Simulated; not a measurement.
# F6Rb2KCr, LDA: a self-consistent calculation at fixed positions

Program: an electronic-structure code (development build), plane waves with its own PAW datasets. The cell matches entry 1532268 of the Crystallography Open Database, at 1.015 times its volume per atom.

## Input

Lengths are in Å, energies in eV and positions fractional. Keys for the starting density, mixing and convergence are left out.

```yaml
crystal:
  lattice:
    - [0.0, 4.42984689, 4.42984689]
    - [4.42984689, 0.0, 4.42984689]
    - [4.42984689, 4.42984689, 0.0]
  atoms:
    - { symbol: F, position: [0.78, 0.22, 0.22] }
    - { symbol: F, position: [0.22, 0.78, 0.22] }
    - { symbol: F, position: [0.22, 0.78, 0.78] }
    - { symbol: F, position: [0.78, 0.22, 0.78] }
    - { symbol: F, position: [0.22, 0.22, 0.78] }
    - { symbol: F, position: [0.78, 0.78, 0.22] }
    - { symbol: Rb, position: [0.25, 0.25, 0.25] }
    - { symbol: Rb, position: [0.75, 0.75, 0.75] }
    - { symbol: K, position: [0.5, 0.5, 0.5] }
    - { symbol: Cr, position: [0.0, 0.0, 0.0] }
kpoints:
  mp_grid: { grid: [4, 4, 4], shift: [0.0, 0.0, 0.0] }
magnetization:
  spin_polarized: false
scf:
  occupations: { method: fermi_dirac }
  lower_state_search: "off"
hamiltonian:
  pseudopotentials: { kind: paw }
  xc: lda
basis:
  ecutwfc: 420
```

## Result

- Free energy: -15932.9208 eV per cell, -1593.2921 eV per atom (its zero depends on the PAW datasets)
- Energy extrapolated to zero smearing: -15932.7155 eV per cell
- Valence electrons: 83
- k-points at the start of the run: 8
- Spin: not polarised

Electrons near each atom are the smooth valence density's integral over a sphere (radii in Å: F 0.96, Rb 1.40, K 1.40, Cr 1.40). The spheres may overlap, only waves up to 11 Å⁻¹ are summed, and the values aren't ionic charges.

| Atom | Electrons |
|---|---|
| F 1 | 6.67 |
| F 2 | 6.67 |
| F 3 | 6.67 |
| F 4 | 6.67 |
| F 5 | 6.67 |
| F 6 | 6.67 |
| Rb 7 | 7.42 |
| Rb 8 | 7.42 |
| K 9 | 7.95 |
| Cr 10 | 14.07 |

Long-wave Fourier components of the smooth valence density, as its integral over the cell times exp(-iG·r), in electrons:

| h k l | d, Å | Re | Im |
|---|---|---|---|
| 0 1 0 | 5.115 | 12.0 | 0.00 |
| 1 0 0 | 5.115 | 12.0 | 0.00 |
| 1 1 1 | 5.115 | 12.0 | 0.00 |
| 0 0 1 | 5.115 | 12.0 | 0.00 |
| 0 1 1 | 4.430 | 19.4 | 0.00 |
| 1 0 1 | 4.430 | 19.4 | 0.00 |
| 1 1 0 | 4.430 | 19.4 | 0.00 |
| 0 1 -1 | 3.132 | 13.8 | 0.00 |
| 1 0 -1 | 3.132 | 13.8 | 0.00 |
| 1 1 2 | 3.132 | 13.8 | 0.00 |
| 1 2 1 | 3.132 | 13.8 | 0.00 |
| 1 -1 0 | 3.132 | 13.8 | 0.00 |
| 2 1 1 | 3.132 | 13.8 | 0.00 |
| 0 2 1 | 2.671 | 2.36 | 0.00 |

This state isn't known to be the ground state.
